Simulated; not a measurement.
# ReO6Sm2Er, PBE: a self-consistent calculation at fixed positions

Program: an electronic-structure code (development build), plane waves with its own PAW datasets. The cell is a known structure type with other elements put in, then strained and with its atoms displaced. It was generated, and needn't be a real material.

## Input

Lengths are in Å, energies in eV and positions fractional. Keys for the starting density, mixing and convergence are left out.

```yaml
crystal:
  lattice:
    - [0.050289, 4.075244, 3.91078]
    - [3.913727, 0.031045, 3.930023]
    - [3.89544, 4.0762, 0.049332]
  atoms:
    - { symbol: Re, position: [0.018252, 0.983372, 0.006068] }
    - { symbol: O, position: [0.763549, 0.240662, 0.24646] }
    - { symbol: O, position: [0.258897, 0.763478, 0.252516] }
    - { symbol: O, position: [0.231903, 0.744879, 0.75218] }
    - { symbol: O, position: [0.790382, 0.244232, 0.742686] }
    - { symbol: O, position: [0.245545, 0.241567, 0.746343] }
    - { symbol: O, position: [0.726255, 0.755222, 0.257919] }
    - { symbol: Sm, position: [0.252207, 0.250983, 0.254956] }
    - { symbol: Sm, position: [0.759091, 0.757097, 0.73666] }
    - { symbol: Er, position: [0.506084, 0.48015, 0.509452] }
kpoints:
  mp_grid: { grid: [4, 4, 4], shift: [0.0, 0.0, 0.5] }
magnetization:
  spin_polarized: false
scf:
  occupations: { method: fermi_dirac }
  lower_state_search: "off"
hamiltonian:
  pseudopotentials: { kind: paw }
  xc: pbe
basis:
  ecutwfc: 420
```

## Result

- Free energy: -42846.1791 eV per cell, -4284.6179 eV per atom (its zero depends on the PAW datasets)
- Energy extrapolated to zero smearing: -42845.2506 eV per cell
- Valence electrons: 105
- k-points at the start of the run: 32
- Spin: not polarised

Electrons near each atom are the smooth valence density's integral over a sphere (radii in Å: Re 1.40, O 0.95, Sm 1.40, Er 1.40). The spheres may overlap, only waves up to 11 Å⁻¹ are summed, and the values aren't ionic charges.

| Atom | Electrons |
|---|---|
| Re 1 | 14.64 |
| O 2 | 5.83 |
| O 3 | 5.76 |
| O 4 | 5.82 |
| O 5 | 5.75 |
| O 6 | 5.85 |
| O 7 | 5.79 |
| Sm 8 | 13.65 |
| Sm 9 | 13.65 |
| Er 10 | 21.52 |

Long-wave Fourier components of the smooth valence density, as its integral over the cell times exp(-iG·r), in electrons:

| h k l | d, Å | Re | Im |
|---|---|---|---|
| 1 1 1 | 4.603 | -6.89 | -1.05 |
| 0 1 0 | 4.556 | -5.04 | -1.07 |
| 0 0 1 | 4.526 | -8.70 | 0.59 |
| 1 0 0 | 4.524 | -4.90 | -0.78 |
| 1 0 1 | 4.060 | 15.8 | -0.67 |
| 1 1 0 | 3.895 | 15.6 | 0.47 |
| 0 1 1 | 3.879 | 15.7 | 1.13 |
| 2 1 1 | 2.821 | 29.7 | -0.66 |
| 1 1 2 | 2.816 | 29.4 | 0.07 |
| 0 1 -1 | 2.800 | 28.8 | 3.31 |
| 1 -1 0 | 2.793 | 28.9 | -2.02 |
| 1 2 1 | 2.773 | 28.6 | -1.80 |
| 1 0 -1 | 2.725 | 28.2 | -3.61 |
| 2 1 2 | 2.443 | -8.70 | -0.34 |

This state isn't known to be the ground state.
